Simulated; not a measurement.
# Ge2Os6, LDA: a self-consistent calculation at fixed positions

Program: an electronic-structure code (development build), plane waves with its own PAW datasets. The cell is a known structure type with other elements put in, at an estimated volume. It was generated, and needn't be a real material.

## Input

Lengths are in Å, energies in eV and positions fractional. Keys for the starting density, mixing and convergence are left out.

```yaml
crystal:
  lattice:
    - [5.32715924, 0.0, 0.0]
    - [0.0, 4.28263783, 0.0]
    - [0.0, 0.0, 4.50667734]
  atoms:
    - { symbol: Ge, position: [0.0, 0.0, 0.33] }
    - { symbol: Ge, position: [0.5, 0.5, 0.67] }
    - { symbol: Os, position: [0.25, 0.0, 0.833] }
    - { symbol: Os, position: [0.75, 0.0, 0.833] }
    - { symbol: Os, position: [0.75, 0.5, 0.167] }
    - { symbol: Os, position: [0.25, 0.5, 0.167] }
    - { symbol: Os, position: [0.0, 0.5, 0.67] }
    - { symbol: Os, position: [0.5, 0.0, 0.33] }
kpoints:
  mp_grid: { grid: [4, 4, 4], shift: [0.5, 0.5, 0.0] }
magnetization:
  spin_polarized: false
scf:
  occupations: { method: fermi_dirac }
  lower_state_search: "off"
hamiltonian:
  pseudopotentials: { kind: paw }
  xc: lda
basis:
  ecutwfc: 420
```

## Result

- Free energy: -75138.4245 eV per cell, -9392.3031 eV per atom (its zero depends on the PAW datasets)
- Energy extrapolated to zero smearing: -75138.3177 eV per cell
- Valence electrons: 124
- k-points at the start of the run: 12
- Spin: not polarised

Electrons near each atom are the smooth valence density's integral over a sphere (radii in Å: Ge 1.40, Os 1.40). The spheres may overlap, only waves up to 11 Å⁻¹ are summed, and the values aren't ionic charges.

| Atom | Electrons |
|---|---|
| Ge 1 | 13.81 |
| Ge 2 | 13.81 |
| Os 3 | 15.48 |
| Os 4 | 15.48 |
| Os 5 | 15.48 |
| Os 6 | 15.48 |
| Os 7 | 15.54 |
| Os 8 | 15.54 |

Long-wave Fourier components of the smooth valence density, as its integral over the cell times exp(-iG·r), in electrons:

| h k l | d, Å | Re | Im |
|---|---|---|---|
| 0 0 1 | 4.507 | 1.50 | 0.00 |
| 1 0 1 | 3.441 | 0.00 | -0.09 |
| 1 0 -1 | 3.441 | 0.00 | 0.09 |
| 1 1 0 | 3.338 | 0.30 | 0.00 |
| 1 -1 0 | 3.338 | 0.30 | 0.00 |
| 0 1 1 | 3.104 | 0.00 | -1.11 |
| 0 1 -1 | 3.104 | 0.00 | 1.11 |
| 1 1 1 | 2.682 | -0.95 | 0.00 |
| 1 1 -1 | 2.682 | -0.95 | 0.00 |
| 1 -1 1 | 2.682 | -0.95 | 0.00 |
| 1 -1 -1 | 2.682 | -0.95 | 0.00 |
| 2 0 0 | 2.664 | 2.07 | 0.00 |
| 2 0 1 | 2.293 | -26.8 | 0.00 |
| 2 0 -1 | 2.293 | -26.8 | 0.00 |

This state isn't known to be the ground state.
